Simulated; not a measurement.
# Hf2Fe2O6, PBE: a self-consistent calculation at fixed positions

Program: an electronic-structure code (development build), plane waves with its own PAW datasets. The cell is a known structure type with other elements put in, at an estimated volume. It was generated, and needn't be a real material.

## Input

Lengths are in Å, energies in eV and positions fractional. Keys for the starting density, mixing and convergence are left out.

```yaml
crystal:
  lattice:
    - [2.718157, 4.707985, 0.0]
    - [-2.718157, 4.707985, 0.0]
    - [-2.718157, 1.569325, 4.983409]
  atoms:
    - { symbol: Hf, position: [0.35412, 0.29176, 0.06236] }
    - { symbol: Hf, position: [0.64588, 0.70824, 0.93764] }
    - { symbol: Fe, position: [0.14523, 0.70954, 0.43569] }
    - { symbol: Fe, position: [0.85477, 0.29046, 0.56431] }
    - { symbol: O, position: [0.55162, 0.17986, 0.75906] }
    - { symbol: O, position: [0.26852, 0.79256, 0.75906] }
    - { symbol: O, position: [0.93892, 0.50946, 0.75906] }
    - { symbol: O, position: [0.44838, 0.82014, 0.24094] }
    - { symbol: O, position: [0.73148, 0.20744, 0.24094] }
    - { symbol: O, position: [0.06108, 0.49054, 0.24094] }
kpoints:
  mp_grid: { grid: [4, 5, 4], shift: [0.0, 0.5, 0.0] }
magnetization:
  spin_polarized: false
scf:
  occupations: { method: fermi_dirac }
  lower_state_search: "off"
hamiltonian:
  pseudopotentials: { kind: paw }
  xc: pbe
basis:
  ecutwfc: 420
```

## Result

- Free energy: -43812.6951 eV per cell, -4381.2695 eV per atom (its zero depends on the PAW datasets)
- Energy extrapolated to zero smearing: -43812.5402 eV per cell
- Valence electrons: 120
- k-points at the start of the run: 42
- Spin: not polarised

Electrons near each atom are the smooth valence density's integral over a sphere (radii in Å: Hf 1.40, Fe 1.40, O 0.95). The spheres may overlap, only waves up to 11 Å⁻¹ are summed, and the values aren't ionic charges.

| Atom | Electrons |
|---|---|
| Hf 1 | 24.30 |
| Hf 2 | 24.30 |
| Fe 3 | 15.18 |
| Fe 4 | 15.18 |
| O 5 | 5.68 |
| O 6 | 5.68 |
| O 7 | 5.68 |
| O 8 | 5.68 |
| O 9 | 5.68 |
| O 10 | 5.68 |

Long-wave Fourier components of the smooth valence density, as its integral over the cell times exp(-iG·r), in electrons:

| h k l | d, Å | Re | Im |
|---|---|---|---|
| 0 0 1 | 4.983 | 16.7 | 0.00 |
| 0 1 1 | 4.491 | -10.6 | 0.00 |
| 1 0 0 | 4.491 | -10.6 | 0.00 |
| 1 1 0 | 4.491 | -10.6 | 0.00 |
| 0 1 0 | 3.984 | -20.1 | 0.00 |
| 1 0 -1 | 3.984 | -20.1 | 0.00 |
| 1 1 1 | 3.984 | -20.1 | 0.00 |
| 0 1 2 | 2.927 | -46.5 | 0.00 |
| 1 0 1 | 2.927 | -46.5 | 0.00 |
| 1 1 -1 | 2.927 | -46.5 | 0.00 |
| 1 -1 -1 | 2.718 | 41.7 | 0.00 |
| 1 2 1 | 2.718 | 41.7 | 0.00 |
| 2 1 0 | 2.718 | 41.7 | 0.00 |
| 0 1 -1 | 2.524 | 1.72 | 0.00 |

This state isn't known to be the ground state.
